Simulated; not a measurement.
# AgLa, a composed functional: a self-consistent calculation at fixed positions

Program: an electronic-structure code (development build), plane waves with its own PAW datasets. The cell is a known structure type with other elements put in, at an estimated volume, with no exact symmetry. It was generated, and needn't be a real material.

## Input

Lengths are in Å, energies in eV and positions fractional. Keys for the starting density, mixing and convergence are left out.

```yaml
crystal:
  lattice:
    - [3.74462294, -0.04002208, -0.00043277]
    - [-0.04002208, 3.8052102, -0.0190082]
    - [-0.00043277, -0.0190082, 3.87220549]
  atoms:
    - { symbol: Ag, position: [0.994892, 0.006127, 0.992883] }
    - { symbol: La, position: [0.49799, 0.494112, 0.495946] }
kpoints:
  mp_grid: { grid: [5, 5, 5], shift: [0.5, 0.5, 0.5] }
magnetization:
  spin_polarized: false
scf:
  occupations: { method: gaussian, width: 0.1276 }
  lower_state_search: "off"
hamiltonian:
  pseudopotentials: { kind: paw }
  xc: { exchange: r2scan, correlation: pbe }
basis:
  ecutwfc: 500
```

## Result

- Free energy: -13867.8954 eV per cell, -6933.9477 eV per atom (its zero depends on the PAW datasets)
- Energy extrapolated to zero smearing: -13867.8896 eV per cell
- Valence electrons: 30
- k-points at the start of the run: 63
- Spin: not polarised

Electrons near each atom are the smooth valence density's integral over a sphere (radii in Å: Ag 1.40, La 1.40). The spheres may overlap, only waves up to 11 Å⁻¹ are summed, and the values aren't ionic charges.

| Atom | Electrons |
|---|---|
| Ag 1 | 18.11 |
| La 2 | 8.16 |

Long-wave Fourier components of the smooth valence density, as its integral over the cell times exp(-iG·r), in electrons:

| h k l | d, Å | Re | Im |
|---|---|---|---|
| 0 0 1 | 3.872 | 9.11 | 0.52 |
| 0 1 0 | 3.804 | 9.12 | -0.77 |
| 1 0 0 | 3.744 | 9.12 | 0.40 |
| 0 1 -1 | 2.727 | 14.9 | -0.94 |
| 0 1 1 | 2.700 | 14.8 | 0.27 |
| 1 -1 0 | 2.697 | 14.8 | 0.74 |
| 1 0 -1 | 2.692 | 14.8 | -0.19 |
| 1 0 1 | 2.691 | 14.7 | 1.01 |
| 1 1 0 | 2.641 | 14.5 | 0.08 |
| 1 -1 1 | 2.220 | 7.28 | 1.09 |
| 1 -1 -1 | 2.206 | 7.31 | 0.35 |
| 1 1 -1 | 2.189 | 7.26 | -0.53 |
| 1 1 1 | 2.174 | 7.24 | 0.20 |
| 0 0 2 | 1.936 | 9.09 | 0.77 |

This state isn't known to be the ground state.
